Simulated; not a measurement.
# Ca4Cu2O6, PBE +U: a self-consistent calculation at fixed positions

Program: an electronic-structure code (development build), plane waves with its own PAW datasets. The cell matches entry 2002257 of the Crystallography Open Database, at 1.047 times its volume per atom.

## Input

Lengths are in Å, energies in eV and positions fractional. Keys for the starting density, mixing and convergence are left out.

```yaml
crystal:
  lattice:
    - [0.0, 0.0, 3.30888295]
    - [12.42633276, 0.0, 0.0]
    - [0.0, 3.83684218, 0.0]
  atoms:
    - { symbol: Ca, position: [0.0, 0.65, 0.5] }
    - { symbol: Ca, position: [0.5, 0.15, 0.0] }
    - { symbol: Ca, position: [0.0, 0.35, 0.5] }
    - { symbol: Ca, position: [0.5, 0.85, 0.0] }
    - { symbol: Cu, position: [0.0, 0.0, 0.5], spin: 1.78 }
    - { symbol: Cu, position: [0.5, 0.5, 0.0], spin: 1.78 }
    - { symbol: O, position: [0.0, 0.84, 0.5] }
    - { symbol: O, position: [0.5, 0.34, 0.0] }
    - { symbol: O, position: [0.0, 0.16, 0.5] }
    - { symbol: O, position: [0.5, 0.66, 0.0] }
    - { symbol: O, position: [0.0, 0.0, 0.0] }
    - { symbol: O, position: [0.5, 0.5, 0.5] }
kpoints:
  mp_grid: { grid: [5, 2, 5], shift: [0.5, 0.0, 0.5] }
magnetization:
  spin_polarized: true
scf:
  occupations: { method: fermi_dirac }
  lower_state_search: "off"
hamiltonian:
  pseudopotentials: { kind: paw }
  xc: pbe
  hubbard:
    projectors: all-electron-ortho-atomic
    sites: [{ species: Cu, l: d, u_eff: 4.15 }]
total_charge: 1
basis:
  ecutwfc: 420
```

## Result

- Free energy: -23940.5192 eV per cell, -1995.0433 eV per atom (its zero depends on the PAW datasets)
- Valence electrons: 113
- Spin: collinear
- Total spin moment of the cell: about 0.5 μB

Electrons near each atom are the smooth valence density's integral over a sphere (radii in Å: Ca 1.40, Cu 1.40, O 0.95). The spheres may overlap, only waves up to 11 Å⁻¹ are summed, and the values aren't ionic charges. The spin moments are the program's own, from other spheres that don't overlap.

| Atom | Electrons | Spin moment, μB |
|---|---|---|
| Ca 1 | 8.52 | 0.00 |
| Ca 2 | 8.52 | 0.00 |
| Ca 3 | 8.52 | 0.00 |
| Ca 4 | 8.52 | 0.00 |
| Cu 5 | 19.05 | 0.17 |
| Cu 6 | 19.05 | 0.17 |
| O 7 | 5.58 | 0.02 |
| O 8 | 5.58 | 0.02 |
| O 9 | 5.58 | 0.02 |
| O 10 | 5.58 | 0.02 |
| O 11 | 5.64 | 0.01 |
| O 12 | 5.64 | 0.01 |

Long-wave Fourier components of the smooth valence density, as its integral over the cell times exp(-iG·r), in electrons:

| h k l | d, Å | Re | Im |
|---|---|---|---|
| 0 2 0 | 6.213 | 26.4 | 0.00 |
| 0 1 1 | 3.666 | -16.5 | 0.00 |
| 0 1 -1 | 3.666 | -16.5 | 0.00 |
| 1 1 0 | 3.197 | 35.1 | 0.00 |
| 1 -1 0 | 3.197 | 35.1 | 0.00 |
| 0 4 0 | 3.107 | 7.70 | 0.00 |
| 0 3 1 | 2.815 | -22.5 | 0.00 |
| 0 3 -1 | 2.815 | -22.5 | 0.00 |
| 1 3 0 | 2.585 | 37.6 | 0.00 |
| 1 -3 0 | 2.585 | 37.6 | 0.00 |
| 1 0 1 | 2.506 | -53.2 | 0.00 |
| 1 0 -1 | 2.506 | -53.2 | 0.00 |
| 1 2 1 | 2.324 | -6.40 | 0.00 |
| 1 2 -1 | 2.324 | -6.40 | 0.00 |

This state isn't known to be the ground state.
